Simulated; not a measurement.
# NiSmIr3, r2SCAN: a self-consistent calculation at fixed positions

Program: an electronic-structure code (development build), plane waves with its own PAW datasets. The cell is a known structure type with other elements put in, at an estimated volume. It was generated, and needn't be a real material.

## Input

Lengths are in Å, energies in eV and positions fractional. Keys for the starting density, mixing and convergence are left out.

```yaml
crystal:
  lattice:
    - [4.04508423, 0.0, 0.0]
    - [0.0, 4.04508423, 0.0]
    - [0.0, 0.0, 4.04508423]
  atoms:
    - { symbol: Ni, position: [0.5, 0.5, 0.5] }
    - { symbol: Sm, position: [0.0, 0.0, 0.0] }
    - { symbol: Ir, position: [0.5, 0.5, 0.0] }
    - { symbol: Ir, position: [0.0, 0.5, 0.5] }
    - { symbol: Ir, position: [0.5, 0.0, 0.5] }
kpoints:
  mp_grid: { grid: [5, 5, 5], shift: [0.5, 0.5, 0.5] }
magnetization:
  spin_polarized: false
scf:
  occupations: { method: fermi_dirac, width: 0.0265 }
  lower_state_search: standard
hamiltonian:
  pseudopotentials: { kind: paw }
  xc: r2scan
basis:
  ecutwfc: 500
```

## Result

- Free energy: -49935.1157 eV per cell, -9987.0231 eV per atom (its zero depends on the PAW datasets)
- Energy extrapolated to zero smearing: -49935.1024 eV per cell
- Valence electrons: 85
- k-points at the start of the run: 63 (the crystal's symmetry wasn't imposed)
- Spin: not polarised

Electrons near each atom are the smooth valence density's integral over a sphere (radii in Å: Ni 1.38, Sm 1.40, Ir 1.40). The spheres may overlap, only waves up to 11 Å⁻¹ are summed, and the values aren't ionic charges.

| Atom | Electrons |
|---|---|
| Ni 1 | 22.15 |
| Sm 2 | 14.19 |
| Ir 3 | 16.97 |
| Ir 4 | 16.97 |
| Ir 5 | 16.97 |

Long-wave Fourier components of the smooth valence density, as its integral over the cell times exp(-iG·r), in electrons:

| h k l | d, Å | Re | Im |
|---|---|---|---|
| 0 0 1 | 4.045 | -16.7 | 0.00 |
| 0 1 0 | 4.045 | -16.7 | 0.00 |
| 1 0 0 | 4.045 | -16.7 | 0.00 |
| 0 1 1 | 2.860 | 12.0 | 0.00 |
| 0 1 -1 | 2.860 | 12.0 | 0.00 |
| 1 0 1 | 2.860 | 12.0 | 0.00 |
| 1 0 -1 | 2.860 | 12.0 | 0.00 |
| 1 1 0 | 2.860 | 12.0 | 0.00 |
| 1 -1 0 | 2.860 | 12.0 | 0.00 |
| 1 1 1 | 2.335 | 16.7 | 0.00 |
| 1 1 -1 | 2.335 | 16.7 | 0.00 |
| 1 -1 1 | 2.335 | 16.7 | 0.00 |
| 1 -1 -1 | 2.335 | 16.7 | 0.00 |
| 0 0 2 | 2.022 | 33.1 | 0.00 |

This state isn't known to be the ground state.
